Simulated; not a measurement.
# Ba6Ir4Si4, a composed functional: a self-consistent calculation at fixed positions

Program: an electronic-structure code (development build), plane waves with its own PAW datasets. The cell is a known structure type with other elements put in, at an estimated volume. It was generated, and needn't be a real material.

## Input

Lengths are in Å, energies in eV and positions fractional. Keys for the starting density, mixing and convergence are left out.

```yaml
crystal:
  lattice:
    - [9.87033085, 0.0, 0.0]
    - [0.0, 4.15207249, 0.0]
    - [-4.15494618, 0.0, 9.53159567]
  atoms:
    - { symbol: Ba, position: [0.0287, 0.25, 0.1739] }
    - { symbol: Ba, position: [0.9713, 0.75, 0.8261] }
    - { symbol: Ir, position: [0.0715, 0.25, 0.6764] }
    - { symbol: Ir, position: [0.9285, 0.75, 0.3236] }
    - { symbol: Ir, position: [0.183, 0.25, 0.0003] }
    - { symbol: Ir, position: [0.817, 0.75, 0.9997] }
    - { symbol: Si, position: [0.2468, 0.25, 0.8472] }
    - { symbol: Si, position: [0.7532, 0.75, 0.1528] }
    - { symbol: Si, position: [0.4218, 0.25, 0.4455] }
    - { symbol: Si, position: [0.5782, 0.75, 0.5545] }
    - { symbol: Ba, position: [0.6143, 0.25, 0.8558] }
    - { symbol: Ba, position: [0.3857, 0.75, 0.1442] }
    - { symbol: Ba, position: [0.8123, 0.25, 0.4416] }
    - { symbol: Ba, position: [0.1877, 0.75, 0.5584] }
kpoints:
  mp_grid: { grid: [2, 4, 2], shift: [0.0, 0.0, 0.5] }
magnetization:
  spin_polarized: false
scf:
  occupations: { method: fermi_dirac }
  lower_state_search: "off"
hamiltonian:
  pseudopotentials: { kind: paw }
  xc: { exchange: rpbe, correlation: pbe }
basis:
  ecutwfc: 420
```

## Result

- Free energy: -86098.8748 eV per cell, -6149.9196 eV per atom (its zero depends on the PAW datasets)
- Energy extrapolated to zero smearing: -86098.7788 eV per cell
- Valence electrons: 144
- k-points at the start of the run: 6
- Spin: not polarised

Electrons near each atom are the smooth valence density's integral over a sphere (radii in Å: Ba 1.40, Ir 1.40, Si 1.40). The spheres may overlap, only waves up to 11 Å⁻¹ are summed, and the values aren't ionic charges.

| Atom | Electrons |
|---|---|
| Ba 1 | 7.60 |
| Ba 2 | 7.60 |
| Ir 3 | 16.61 |
| Ir 4 | 16.61 |
| Ir 5 | 16.59 |
| Ir 6 | 16.59 |
| Si 7 | 5.62 |
| Si 8 | 5.62 |
| Si 9 | 3.04 |
| Si 10 | 3.04 |
| Ba 11 | 7.49 |
| Ba 12 | 7.49 |
| Ba 13 | 7.57 |
| Ba 14 | 7.57 |

Long-wave Fourier components of the smooth valence density, as its integral over the cell times exp(-iG·r), in electrons:

| h k l | d, Å | Re | Im |
|---|---|---|---|
| 0 0 1 | 9.532 | 17.7 | 0.00 |
| 1 0 0 | 9.048 | 46.6 | 0.00 |
| 1 0 -1 | 8.465 | -11.2 | 0.00 |
| 1 0 1 | 5.548 | 10.1 | 0.00 |
| 1 0 -2 | 5.150 | 13.1 | 0.00 |
| 2 0 -1 | 4.919 | -47.4 | 0.00 |
| 0 0 2 | 4.766 | 12.3 | 0.00 |
| 2 0 0 | 4.524 | 1.05 | 0.00 |
| 2 0 -2 | 4.233 | -20.0 | 0.00 |
| 0 1 1 | 3.807 | 18.9 | 0.00 |
| 0 1 -1 | 3.807 | -18.9 | 0.00 |
| 1 1 0 | 3.774 | -24.6 | 0.00 |
| 1 -1 0 | 3.774 | 24.6 | 0.00 |
| 1 1 -1 | 3.728 | -28.0 | 0.00 |

This state isn't known to be the ground state.
